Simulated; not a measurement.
# Fe2Al4Pd8, r2SCAN: a self-consistent calculation at fixed positions

Program: an electronic-structure code (development build), plane waves with its own PAW datasets. The cell is a known structure type with other elements put in, at an estimated volume. It was generated, and needn't be a real material.

## Input

Lengths are in Å, energies in eV and positions fractional. Keys for the starting density, mixing and convergence are left out.

```yaml
crystal:
  lattice:
    - [0.0, 4.518657, 4.518657]
    - [4.518657, 0.0, 4.518657]
    - [4.518657, 4.518657, 0.0]
  atoms:
    - { symbol: Fe, position: [0.125, 0.125, 0.125] }
    - { symbol: Fe, position: [0.875, 0.875, 0.875] }
    - { symbol: Al, position: [0.5, 0.5, 0.5] }
    - { symbol: Al, position: [0.0, 0.5, 0.5] }
    - { symbol: Al, position: [0.5, 0.5, 0.0] }
    - { symbol: Al, position: [0.5, 0.0, 0.5] }
    - { symbol: Pd, position: [0.2633, 0.2633, 0.2633] }
    - { symbol: Pd, position: [0.2899, 0.7367, 0.7367] }
    - { symbol: Pd, position: [0.2633, 0.2633, 0.7101] }
    - { symbol: Pd, position: [0.7367, 0.2899, 0.7367] }
    - { symbol: Pd, position: [0.7101, 0.2633, 0.2633] }
    - { symbol: Pd, position: [0.7367, 0.7367, 0.7367] }
    - { symbol: Pd, position: [0.2633, 0.7101, 0.2633] }
    - { symbol: Pd, position: [0.7367, 0.7367, 0.2899] }
kpoints:
  mp_grid: { grid: [4, 4, 4], shift: [0.0, 0.0, 0.0] }
magnetization:
  spin_polarized: false
scf:
  occupations: { method: fermi_dirac }
  lower_state_search: "off"
hamiltonian:
  pseudopotentials: { kind: paw }
  xc: r2scan
basis:
  ecutwfc: 500
```

## Result

- Free energy: -67002.4788 eV per cell, -4785.8913 eV per atom (its zero depends on the PAW datasets)
- Energy extrapolated to zero smearing: -67002.2574 eV per cell
- Valence electrons: 188
- k-points at the start of the run: 8
- Spin: not polarised

Electrons near each atom are the smooth valence density's integral over a sphere (radii in Å: Fe 1.40, Al 1.40, Pd 1.40). The spheres may overlap, only waves up to 11 Å⁻¹ are summed, and the values aren't ionic charges.

| Atom | Electrons |
|---|---|
| Fe 1 | 16.68 |
| Fe 2 | 16.68 |
| Al 3 | 4.62 |
| Al 4 | 4.62 |
| Al 5 | 4.62 |
| Al 6 | 4.62 |
| Pd 7 | 18.06 |
| Pd 8 | 18.06 |
| Pd 9 | 18.06 |
| Pd 10 | 18.06 |
| Pd 11 | 18.06 |
| Pd 12 | 18.06 |
| Pd 13 | 18.06 |
| Pd 14 | 18.06 |

Long-wave Fourier components of the smooth valence density, as its integral over the cell times exp(-iG·r), in electrons:

| h k l | d, Å | Re | Im |
|---|---|---|---|
| 0 0 1 | 5.218 | 0.97 | 0.00 |
| 0 1 0 | 5.218 | 0.97 | 0.00 |
| 1 0 0 | 5.218 | 0.97 | 0.00 |
| 1 1 1 | 5.218 | -0.97 | 0.00 |
| 1 2 1 | 3.195 | -26.5 | 0.00 |
| 2 1 1 | 3.195 | -26.5 | 0.00 |
| 0 1 -1 | 3.195 | 26.5 | 0.00 |
| 1 0 -1 | 3.195 | 26.5 | 0.00 |
| 1 1 2 | 3.195 | -26.5 | 0.00 |
| 1 -1 0 | 3.195 | 26.5 | 0.00 |
| 0 1 2 | 2.725 | -12.3 | 0.00 |
| 0 2 1 | 2.725 | -12.3 | 0.00 |
| 1 0 2 | 2.725 | -12.3 | 0.00 |
| 1 1 -1 | 2.725 | 12.3 | 0.00 |

This state isn't known to be the ground state.
